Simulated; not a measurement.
# PtYbSb, PBE: a self-consistent calculation at fixed positions

Program: an electronic-structure code (development build), plane waves with its own PAW datasets. The cell is a crystal's, with a point defect. It was generated, and needn't be a real material.

## Input

Lengths are in Å, energies in eV and positions fractional. Keys for the starting density, mixing and convergence are left out.

```yaml
crystal:
  lattice:
    - [0.002488, 3.368854, 3.216607]
    - [3.208125, 0.125857, 3.093238]
    - [3.345585, 3.382945, -0.011603]
  atoms:
    - { symbol: Pt, position: [0.435676, 0.478873, 0.535388] }
    - { symbol: Yb, position: [0.057966, 0.979305, 0.929801] }
    - { symbol: Sb, position: [0.229781, 0.179658, 0.284052] }
kpoints:
  mp_grid: { grid: [5, 5, 5], shift: [0.0, 0.5, 0.5] }
magnetization:
  spin_polarized: false
scf:
  occupations: { method: fermi_dirac }
  lower_state_search: "off"
hamiltonian:
  pseudopotentials: { kind: paw }
  xc: pbe
basis:
  ecutwfc: 420
```

## Result

- Free energy: -32803.1587 eV per cell, -10934.3862 eV per atom (its zero depends on the PAW datasets)
- Energy extrapolated to zero smearing: -32803.0889 eV per cell
- Valence electrons: 57
- k-points at the start of the run: 63
- Spin: not polarised

Electrons near each atom are the smooth valence density's integral over a sphere (radii in Å: Pt 1.40, Yb 1.40, Sb 1.40). The spheres may overlap, only waves up to 11 Å⁻¹ are summed, and the values aren't ionic charges.

| Atom | Electrons |
|---|---|
| Pt 1 | 17.04 |
| Yb 2 | 22.33 |
| Sb 3 | 13.50 |

Long-wave Fourier components of the smooth valence density, as its integral over the cell times exp(-iG·r), in electrons:

| h k l | d, Å | Re | Im |
|---|---|---|---|
| 0 0 1 | 3.810 | 1.72 | 0.58 |
| 1 0 0 | 3.794 | 6.69 | -22.2 |
| 1 1 1 | 3.790 | 2.06 | 9.61 |
| 0 1 0 | 3.602 | 9.77 | -8.48 |
| 1 0 1 | 3.309 | 19.4 | 4.33 |
| 0 1 1 | 3.271 | 16.9 | 6.12 |
| 1 1 0 | 3.157 | 18.4 | -3.13 |
| 1 1 2 | 2.379 | 26.4 | 10.2 |
| 2 1 1 | 2.326 | 25.8 | 6.39 |
| 1 0 -1 | 2.322 | 22.5 | -2.82 |
| 1 -1 0 | 2.277 | 25.9 | -6.36 |
| 0 1 -1 | 2.244 | 25.1 | 2.64 |
| 1 2 1 | 2.224 | 23.9 | 12.3 |
| 2 1 2 | 2.021 | 7.44 | -5.37 |

This state isn't known to be the ground state.
